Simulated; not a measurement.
# C2Cl2H8, r2SCAN: a self-consistent calculation at fixed positions

Program: an electronic-structure code (development build), plane waves with its own PAW datasets. The cell is a slab in vacuum. It was generated, and needn't be a real material.

## Input

Lengths are in Å, energies in eV and positions fractional. Keys for the starting density, mixing and convergence are left out.

```yaml
crystal:
  lattice:
    - [3.96358, 0.0, 0.0]
    - [0.050383, 4.025303, 0.0]
    - [0.0, 0.0, 24.33885788]
  atoms:
    - { symbol: C, position: [0.000781, 0.021354, 0.48371017] }
    - { symbol: C, position: [0.997982, 0.96236, 0.65076422] }
    - { symbol: Cl, position: [0.511393, 0.500828, 0.40481295] }
    - { symbol: Cl, position: [0.484265, 0.454458, 0.57118965] }
    - { symbol: H, position: [0.140584, 0.140639, 0.34923578] }
    - { symbol: H, position: [0.142599, 0.119263, 0.51185387] }
    - { symbol: H, position: [0.853759, 0.129277, 0.46648054] }
    - { symbol: H, position: [0.837311, 0.128808, 0.62861924] }
    - { symbol: H, position: [0.158686, 0.824182, 0.46466163] }
    - { symbol: H, position: [0.13292, 0.798319, 0.62271981] }
    - { symbol: H, position: [0.862765, 0.860395, 0.34975249] }
    - { symbol: H, position: [0.826832, 0.854103, 0.51192913] }
kpoints:
  mp_grid: { grid: [5, 5, 1], shift: [0.0, 0.5, 0.0] }
magnetization:
  spin_polarized: false
scf:
  occupations: { method: fermi_dirac }
  lower_state_search: "off"
hamiltonian:
  pseudopotentials: { kind: paw }
  xc: r2scan
efield:
  axis: 3
  dipole_correction: true
  amplitude: -0.175
basis:
  ecutwfc: 500
```

## Result

- Free energy: -2787.5052 eV per cell, -232.2921 eV per atom (its zero depends on the PAW datasets)
- Energy extrapolated to zero smearing: -2787.3682 eV per cell
- Valence electrons: 30
- k-points at the start of the run: 13
- Spin: not polarised

Electrons near each atom are the smooth valence density's integral over a sphere (radii in Å: C 1.06, Cl 1.28, H 0.66). The spheres may overlap, only waves up to 11 Å⁻¹ are summed, and the values aren't ionic charges.

| Atom | Electrons |
|---|---|
| C 1 | 4.90 |
| C 2 | 3.67 |
| Cl 3 | 5.92 |
| Cl 4 | 6.02 |
| H 5 | 0.39 |
| H 6 | 1.04 |
| H 7 | 1.27 |
| H 8 | 0.89 |
| H 9 | 0.84 |
| H 10 | 0.86 |
| H 11 | 0.39 |
| H 12 | 0.75 |

Long-wave Fourier components of the smooth valence density, as its integral over the cell times exp(-iG·r), in electrons:

| h k l | d, Å | Re | Im |
|---|---|---|---|
| 0 0 1 | 24.339 | -24.7 | 1.45 |
| 0 0 2 | 12.169 | 12.4 | -1.41 |
| 0 0 3 | 8.113 | -0.48 | -0.09 |
| 0 0 4 | 6.085 | -5.19 | 1.57 |
| 0 0 5 | 4.868 | 4.37 | -1.70 |
| 0 0 6 | 4.056 | -0.81 | 0.53 |
| 0 1 0 | 4.025 | 0.07 | -0.70 |
| 0 1 1 | 3.971 | 0.35 | 3.16 |
| 0 1 -1 | 3.971 | 0.49 | -1.41 |
| 1 0 0 | 3.963 | 0.08 | 0.00 |
| 1 0 1 | 3.912 | 0.75 | 2.38 |
| 1 0 -1 | 3.912 | 0.21 | -2.29 |
| 0 1 2 | 3.822 | -1.09 | -3.55 |
| 0 1 -2 | 3.822 | -0.64 | 1.18 |

This state isn't known to be the ground state.
